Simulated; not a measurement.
# GdMn12, r2SCAN +U: a self-consistent calculation at fixed positions

Program: an electronic-structure code (development build), plane waves with its own PAW datasets. The cell is strained, with displaced atoms. It was generated, and needn't be a real material.

## Input

Lengths are in Å, energies in eV and positions fractional. Keys for the starting density, mixing and convergence are left out.

```yaml
crystal:
  lattice:
    - [0.061382, 0.045846, 5.011143]
    - [4.237247, -4.256645, 2.51958]
    - [4.497964, 4.578744, -2.408883]
  atoms:
    - { symbol: Gd, position: [0.994487, 0.00536, 0.986315] }
    - { symbol: Mn, position: [0.006722, 0.363861, 0.367905] }
    - { symbol: Mn, position: [0.326705, 0.644922, 0.347468] }
    - { symbol: Mn, position: [0.009088, 0.663233, 0.650028] }
    - { symbol: Mn, position: [0.608135, 0.34996, 0.63936] }
    - { symbol: Mn, position: [0.510483, 0.780062, 0.791333] }
    - { symbol: Mn, position: [0.316179, 0.213536, 0.775403] }
    - { symbol: Mn, position: [0.480095, 0.220978, 0.193895] }
    - { symbol: Mn, position: [0.710933, 0.773349, 0.203293] }
    - { symbol: Mn, position: [0.511202, 0.992143, 0.487551] }
    - { symbol: Mn, position: [0.515377, 0.485575, 0.992568] }
    - { symbol: Mn, position: [0.013762, 0.001488, 0.504414] }
    - { symbol: Mn, position: [0.995973, 0.503452, 0.005233] }
kpoints:
  mp_grid: { grid: [4, 3, 3], shift: [0.5, 0.0, 0.5] }
magnetization:
  spin_polarized: false
scf:
  occupations: { method: methfessel_paxton, width: 0.038 }
hamiltonian:
  pseudopotentials: { kind: paw }
  xc: r2scan
  hubbard:
    projectors: all-electron-ortho-atomic
    sites:
      - { species: Gd, l: f, u_eff: 4.04 }
      - { species: Mn, l: d, u_eff: 5.0 }
basis:
  ecutwfc: 500
```

## Result

- Free energy: -56120.5114 eV per cell, -4316.9624 eV per atom (its zero depends on the PAW datasets)
- Energy extrapolated to zero smearing: -56120.5114 eV per cell
- Valence electrons: 198
- k-points at the start of the run: 18
- Spin: not polarised

Electrons near each atom are the smooth valence density's integral over a sphere (radii in Å: Gd 1.40, Mn 1.40). The spheres may overlap, only waves up to 11 Å⁻¹ are summed, and the values aren't ionic charges.

| Atom | Electrons |
|---|---|
| Gd 1 | 16.00 |
| Mn 2 | 14.36 |
| Mn 3 | 14.38 |
| Mn 4 | 14.42 |
| Mn 5 | 14.46 |
| Mn 6 | 14.57 |
| Mn 7 | 14.65 |
| Mn 8 | 14.53 |
| Mn 9 | 14.63 |
| Mn 10 | 14.69 |
| Mn 11 | 14.78 |
| Mn 12 | 14.63 |
| Mn 13 | 14.71 |

Eigenvalues of the Hubbard occupation matrices (for one spin):

- Gd 1 4f: 0.00 0.00 0.00 0.96 0.96 0.97 0.98
- Mn 2 3d: 0.06 0.07 0.91 0.92 0.94
- Mn 3 3d: 0.06 0.07 0.91 0.93 0.93
- Mn 4 3d: 0.07 0.07 0.91 0.92 0.93
- Mn 5 3d: 0.06 0.08 0.90 0.92 0.94
- Mn 6 3d: 0.06 0.09 0.91 0.91 0.93
- Mn 7 3d: 0.08 0.10 0.90 0.91 0.93
- Mn 8 3d: 0.07 0.09 0.90 0.91 0.93
- Mn 9 3d: 0.07 0.12 0.89 0.90 0.93
- Mn 10 3d: 0.07 0.10 0.91 0.92 0.92
- Mn 11 3d: 0.09 0.12 0.89 0.90 0.93
- Mn 12 3d: 0.07 0.10 0.91 0.91 0.92
- Mn 13 3d: 0.07 0.11 0.90 0.92 0.93

Long-wave Fourier components of the smooth valence density, as its integral over the cell times exp(-iG·r), in electrons:

| h k l | d, Å | Re | Im |
|---|---|---|---|
| 0 0 1 | 6.453 | -3.90 | 1.93 |
| 0 1 0 | 6.000 | -6.66 | 0.39 |
| 0 1 -1 | 4.431 | -16.3 | -3.41 |
| 1 0 0 | 4.393 | -9.80 | -2.70 |
| 1 1 0 | 4.389 | -8.10 | 7.33 |
| 0 1 1 | 4.358 | -14.5 | 2.64 |
| 1 1 -1 | 4.329 | -2.73 | -6.40 |
| 1 0 -1 | 4.299 | -7.49 | 8.48 |
| 0 0 2 | 3.227 | 7.33 | -0.95 |
| 1 0 1 | 3.202 | 2.83 | 2.40 |
| 1 1 1 | 3.186 | 2.44 | 2.32 |
| 1 1 -2 | 3.119 | 3.13 | -5.94 |
| 1 0 -2 | 3.094 | 10.7 | 1.24 |
| 1 -1 0 | 3.053 | 9.40 | -5.09 |

This state isn't known to be the ground state.
